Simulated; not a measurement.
# Co2N4C4S3, PBE: a self-consistent calculation at fixed positions

Program: an electronic-structure code (development build), plane waves with its own PAW datasets. The cell is a crystal's, with a point defect. It was generated, and needn't be a real material.

## Input

Lengths are in Å, energies in eV and positions fractional. Keys for the starting density, mixing and convergence are left out.

```yaml
crystal:
  lattice:
    - [3.701631, 1.85102, 6.268377]
    - [5.349467, -1.928367, 0.118169]
    - [1.639992, 3.911639, -6.235811]
  atoms:
    - { symbol: Co, position: [0.017629, 0.990226, 0.00931], spin: 3.0 }
    - { symbol: Co, position: [0.510761, 0.49632, 0.508811], spin: 3.0 }
    - { symbol: "N", position: [0.01481, 0.714712, 0.837539] }
    - { symbol: "N", position: [0.515244, 0.210233, 0.34751] }
    - { symbol: "N", position: [0.489887, 0.787345, 0.657154] }
    - { symbol: "N", position: [0.983267, 0.293842, 0.15822] }
    - { symbol: C, position: [0.48833, 0.030492, 0.267355] }
    - { symbol: C, position: [0.983264, 0.537419, 0.770597] }
    - { symbol: C, position: [0.011938, 0.460915, 0.229374] }
    - { symbol: C, position: [0.516453, 0.951776, 0.727472] }
    - { symbol: S, position: [0.45307, 0.802667, 0.196821] }
    - { symbol: S, position: [0.942102, 0.308036, 0.687345] }
    - { symbol: S, position: [0.048229, 0.699013, 0.320316] }
kpoints:
  mp_grid: { grid: [3, 4, 3], shift: [0.5, 0.5, 0.0] }
magnetization:
  spin_polarized: true
scf:
  occupations: { method: fermi_dirac }
hamiltonian:
  pseudopotentials: { kind: paw }
  xc: pbe
total_charge: -1
basis:
  ecutwfc: 420
```

## Result

- Free energy: -15488.6815 eV per cell, -1191.4370 eV per atom (its zero depends on the PAW datasets)
- Energy extrapolated to zero smearing: -15488.5745 eV per cell
- Valence electrons: 89
- k-points at the start of the run: 18
- Spin: collinear
- Total spin moment of the cell: about 5.0 μB

Electrons near each atom are the smooth valence density's integral over a sphere (radii in Å: Co 1.39, N 1.02, C 1.06, S 1.32). The spheres may overlap, only waves up to 11 Å⁻¹ are summed, and the values aren't ionic charges. The spin moments are the program's own, from other spheres that don't overlap.

| Atom | Electrons | Spin moment, μB |
|---|---|---|
| Co 1 | 16.22 | 2.02 |
| Co 2 | 16.29 | 2.04 |
| N 3 | 5.30 | 0.03 |
| N 4 | 5.21 | 0.05 |
| N 5 | 5.48 | 0.01 |
| N 6 | 5.42 | 0.02 |
| C 7 | 4.95 | -0.01 |
| C 8 | 4.98 | 0.00 |
| C 9 | 5.06 | 0.00 |
| C 10 | 4.67 | 0.01 |
| S 11 | 6.02 | 0.03 |
| S 12 | 5.90 | 0.03 |
| S 13 | 5.77 | 0.03 |

Long-wave Fourier components of the smooth valence density, as its integral over the cell times exp(-iG·r), in electrons:

| h k l | d, Å | Re | Im |
|---|---|---|---|
| 0 0 1 | 6.527 | -2.67 | -4.42 |
| 1 0 -1 | 6.221 | 41.7 | -5.88 |
| 1 0 0 | 5.966 | 4.26 | -1.40 |
| 1 1 0 | 5.193 | 14.1 | -6.27 |
| 0 1 0 | 5.073 | -1.47 | 5.29 |
| 0 1 1 | 4.559 | 21.2 | -0.64 |
| 1 1 -1 | 4.516 | -3.48 | -1.85 |
| 1 0 -2 | 3.765 | -3.32 | -2.38 |
| 1 1 1 | 3.725 | 3.03 | -1.48 |
| 0 1 -1 | 3.615 | 31.1 | 4.55 |
| 1 0 1 | 3.597 | 30.2 | -1.48 |
| 2 1 -1 | 3.587 | 28.4 | -2.78 |
| 1 -1 -1 | 3.528 | 2.98 | -1.86 |
| 2 0 -1 | 3.442 | 0.17 | 2.07 |

This state isn't known to be the ground state.
